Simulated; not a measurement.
# C4K2Cu2, PBE: a self-consistent calculation at fixed positions

Program: an electronic-structure code (development build), plane waves with its own PAW datasets. The cell matches entry 1536164 of the Crystallography Open Database, at 1.033 times its volume per atom.

## Input

Lengths are in Å, energies in eV and positions fractional. Keys for the starting density, mixing and convergence are left out.

```yaml
crystal:
  lattice:
    - [4.963571, 0.0, 0.0]
    - [0.0, 4.963571, 0.0]
    - [0.0, 0.0, 7.691119]
  atoms:
    - { symbol: C, position: [0.1223, 0.5, 0.5] }
    - { symbol: C, position: [0.5, 0.1223, 0.0] }
    - { symbol: C, position: [0.8777, 0.5, 0.5] }
    - { symbol: C, position: [0.5, 0.8777, 0.0] }
    - { symbol: K, position: [0.0, 0.0, 0.25] }
    - { symbol: K, position: [0.0, 0.0, 0.75] }
    - { symbol: Cu, position: [0.5, 0.5, 0.0] }
    - { symbol: Cu, position: [0.5, 0.5, 0.5] }
kpoints:
  mp_grid: { grid: [4, 4, 3], shift: [0.5, 0.5, 0.0] }
magnetization:
  spin_polarized: false
scf:
  occupations: { method: fermi_dirac }
  lower_state_search: "off"
hamiltonian:
  pseudopotentials: { kind: paw }
  xc: pbe
basis:
  ecutwfc: 420
```

## Result

- Free energy: -17327.3636 eV per cell, -2165.9204 eV per atom (its zero depends on the PAW datasets)
- Energy extrapolated to zero smearing: -17327.3636 eV per cell
- Valence electrons: 72
- k-points at the start of the run: 6
- Spin: not polarised

Electrons near each atom are the smooth valence density's integral over a sphere (radii in Å: C 1.06, K 1.40, Cu 1.40). The spheres may overlap, only waves up to 11 Å⁻¹ are summed, and the values aren't ionic charges.

| Atom | Electrons |
|---|---|
| C 1 | 4.38 |
| C 2 | 4.38 |
| C 3 | 4.38 |
| C 4 | 4.38 |
| K 5 | 7.78 |
| K 6 | 7.78 |
| Cu 7 | 18.85 |
| Cu 8 | 18.85 |

Long-wave Fourier components of the smooth valence density, as its integral over the cell times exp(-iG·r), in electrons:

| h k l | d, Å | Re | Im |
|---|---|---|---|
| 0 1 0 | 4.964 | -22.2 | 0.00 |
| 1 0 0 | 4.964 | -22.2 | 0.00 |
| 0 1 1 | 4.170 | 10.7 | 0.00 |
| 0 1 -1 | 4.170 | 10.7 | 0.00 |
| 1 0 1 | 4.170 | -10.7 | 0.00 |
| 1 0 -1 | 4.170 | -10.7 | 0.00 |
| 0 0 2 | 3.846 | 31.5 | 0.00 |
| 1 1 0 | 3.510 | 34.5 | 0.00 |
| 1 -1 0 | 3.510 | 34.5 | 0.00 |
| 0 1 2 | 3.040 | -40.9 | 0.00 |
| 0 1 -2 | 3.040 | -40.9 | 0.00 |
| 1 0 2 | 3.040 | -40.9 | 0.00 |
| 1 0 -2 | 3.040 | -40.9 | 0.00 |
| 1 1 2 | 2.592 | 12.7 | 0.00 |

This state isn't known to be the ground state.
